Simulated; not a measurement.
# Tm2Hf2Se6Zn2, PBE: a self-consistent calculation at fixed positions

Program: an electronic-structure code (development build), plane waves with its own PAW datasets. The cell is a known structure type with other elements put in, then strained and with its atoms displaced. It was generated, and needn't be a real material.

## Input

Lengths are in Å, energies in eV and positions fractional. Keys for the starting density, mixing and convergence are left out.

```yaml
crystal:
  lattice:
    - [3.861292, -0.003341, 0.019896]
    - [1.937087, -7.287193, -0.028011]
    - [-0.052446, -0.051897, -10.061339]
  atoms:
    - { symbol: Tm, position: [0.036426, 0.992984, 0.021844] }
    - { symbol: Tm, position: [0.024451, 0.017426, 0.510349] }
    - { symbol: Hf, position: [0.72457, 0.526849, 0.752026] }
    - { symbol: Hf, position: [0.305134, 0.483589, 0.260487] }
    - { symbol: Se, position: [0.362691, 0.201307, 0.944984] }
    - { symbol: Se, position: [0.61932, 0.762164, 0.463411] }
    - { symbol: Se, position: [0.614107, 0.774558, 0.046119] }
    - { symbol: Se, position: [0.44563, 0.199149, 0.557602] }
    - { symbol: Se, position: [0.066956, 0.868231, 0.761734] }
    - { symbol: Se, position: [0.965931, 0.101748, 0.2395] }
    - { symbol: Zn, position: [0.425333, 0.107214, 0.751343] }
    - { symbol: Zn, position: [0.5376, 0.896495, 0.25176] }
kpoints:
  mp_grid: { grid: [5, 3, 2], shift: [0.5, 0.0, 0.0] }
magnetization:
  spin_polarized: false
scf:
  occupations: { method: fermi_dirac }
  lower_state_search: "off"
hamiltonian:
  pseudopotentials: { kind: paw }
  xc: pbe
basis:
  ecutwfc: 420
```

## Result

- Free energy: -96717.1208 eV per cell, -8059.7601 eV per atom (its zero depends on the PAW datasets)
- Energy extrapolated to zero smearing: -96716.7298 eV per cell
- Valence electrons: 218
- k-points at the start of the run: 16
- Spin: not polarised

Electrons near each atom are the smooth valence density's integral over a sphere (radii in Å: Tm 1.40, Hf 1.40, Se 1.40, Zn 1.40). The spheres may overlap, only waves up to 11 Å⁻¹ are summed, and the values aren't ionic charges.

| Atom | Electrons |
|---|---|
| Tm 1 | 21.60 |
| Tm 2 | 21.40 |
| Hf 3 | 23.46 |
| Hf 4 | 23.44 |
| Se 5 | 15.47 |
| Se 6 | 15.13 |
| Se 7 | 15.32 |
| Se 8 | 15.62 |
| Se 9 | 15.15 |
| Se 10 | 15.38 |
| Zn 11 | 12.13 |
| Zn 12 | 11.72 |

Long-wave Fourier components of the smooth valence density, as its integral over the cell times exp(-iG·r), in electrons:

| h k l | d, Å | Re | Im |
|---|---|---|---|
| 0 0 1 | 10.060 | 0.51 | 1.22 |
| 0 1 0 | 7.285 | 47.2 | 3.31 |
| 0 1 1 | 5.930 | 8.50 | 1.83 |
| 0 1 -1 | 5.872 | -1.43 | 4.00 |
| 0 0 2 | 5.030 | -8.13 | -5.63 |
| 0 1 2 | 4.160 | 49.3 | -11.9 |
| 0 1 -2 | 4.119 | 51.7 | 10.6 |
| 1 1 0 | 3.734 | 6.41 | -12.2 |
| 1 0 0 | 3.731 | -6.99 | -7.35 |
| 0 2 0 | 3.643 | 35.1 | -13.1 |
| 1 0 -1 | 3.512 | 18.9 | -5.36 |
| 1 1 -1 | 3.509 | -14.8 | 4.18 |
| 1 1 1 | 3.492 | 10.3 | -12.1 |
| 1 0 1 | 3.483 | -9.43 | -5.25 |

This state isn't known to be the ground state.
